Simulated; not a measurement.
# O8BaSrRu4, r2SCAN: a self-consistent calculation at fixed positions

Program: an electronic-structure code (development build), plane waves with its own PAW datasets. The cell is a known structure type with other elements put in, at an estimated volume. It was generated, and needn't be a real material.

## Input

Lengths are in Å, energies in eV and positions fractional. Keys for the starting density, mixing and convergence are left out.

```yaml
crystal:
  lattice:
    - [5.46450036, 0.0, 0.0]
    - [-2.73225018, 4.73239612, 0.0]
    - [0.0, 0.0, 8.14530849]
  atoms:
    - { symbol: O, position: [0.3333, 0.6667, 0.0] }
    - { symbol: O, position: [0.6667, 0.3333, 0.0] }
    - { symbol: Ba, position: [0.0, 0.0, 0.0] }
    - { symbol: O, position: [0.346, 0.0, 0.297] }
    - { symbol: O, position: [0.0, 0.346, 0.297] }
    - { symbol: O, position: [0.654, 0.654, 0.297] }
    - { symbol: O, position: [0.0, 0.654, 0.703] }
    - { symbol: O, position: [0.654, 0.0, 0.703] }
    - { symbol: O, position: [0.346, 0.346, 0.703] }
    - { symbol: Sr, position: [0.0, 0.0, 0.5] }
    - { symbol: Ru, position: [0.3333, 0.6667, 0.224] }
    - { symbol: Ru, position: [0.3333, 0.6667, 0.776] }
    - { symbol: Ru, position: [0.6667, 0.3333, 0.776] }
    - { symbol: Ru, position: [0.6667, 0.3333, 0.224] }
kpoints:
  mp_grid: { grid: [4, 4, 3], shift: [0.0, 0.0, 0.0] }
magnetization:
  spin_polarized: false
scf:
  occupations: { method: cold, width: 0.1615 }
  lower_state_search: "off"
hamiltonian:
  pseudopotentials: { kind: paw }
  xc: r2scan
basis:
  ecutwfc: 500
```

## Result

- Free energy: -37626.3597 eV per cell, -2687.5971 eV per atom (its zero depends on the PAW datasets)
- Energy extrapolated to zero smearing: -37626.3618 eV per cell
- Valence electrons: 132
- k-points at the start of the run: 17
- Spin: not polarised

Electrons near each atom are the smooth valence density's integral over a sphere (radii in Å: O 0.95, Ba 1.40, Sr 1.40, Ru 1.40). The spheres may overlap, only waves up to 11 Å⁻¹ are summed, and the values aren't ionic charges.

| Atom | Electrons |
|---|---|
| O 1 | 5.84 |
| O 2 | 5.84 |
| Ba 3 | 7.31 |
| O 4 | 5.78 |
| O 5 | 5.78 |
| O 6 | 5.78 |
| O 7 | 5.78 |
| O 8 | 5.78 |
| O 9 | 5.78 |
| Sr 10 | 8.06 |
| Ru 11 | 16.12 |
| Ru 12 | 16.12 |
| Ru 13 | 16.12 |
| Ru 14 | 16.12 |

Long-wave Fourier components of the smooth valence density, as its integral over the cell times exp(-iG·r), in electrons:

| h k l | d, Å | Re | Im |
|---|---|---|---|
| 0 0 1 | 8.145 | 10.6 | 0.00 |
| 1 -1 0 | 4.732 | -19.2 | 0.00 |
| 1 0 0 | 4.732 | -19.2 | 0.00 |
| 0 1 0 | 4.732 | -19.2 | 0.00 |
| 1 -1 1 | 4.092 | -9.64 | 0.00 |
| 1 -1 -1 | 4.092 | -9.64 | 0.00 |
| 1 0 1 | 4.092 | -9.63 | 0.00 |
| 1 0 -1 | 4.092 | -9.63 | 0.00 |
| 0 1 1 | 4.092 | -9.63 | 0.00 |
| 0 1 -1 | 4.092 | -9.63 | 0.00 |
| 0 0 2 | 4.073 | -48.8 | 0.00 |
| 1 -1 2 | 3.087 | 23.4 | 0.00 |
| 1 -1 -2 | 3.087 | 23.4 | 0.00 |
| 0 1 2 | 3.087 | 23.3 | 0.00 |

This state isn't known to be the ground state.
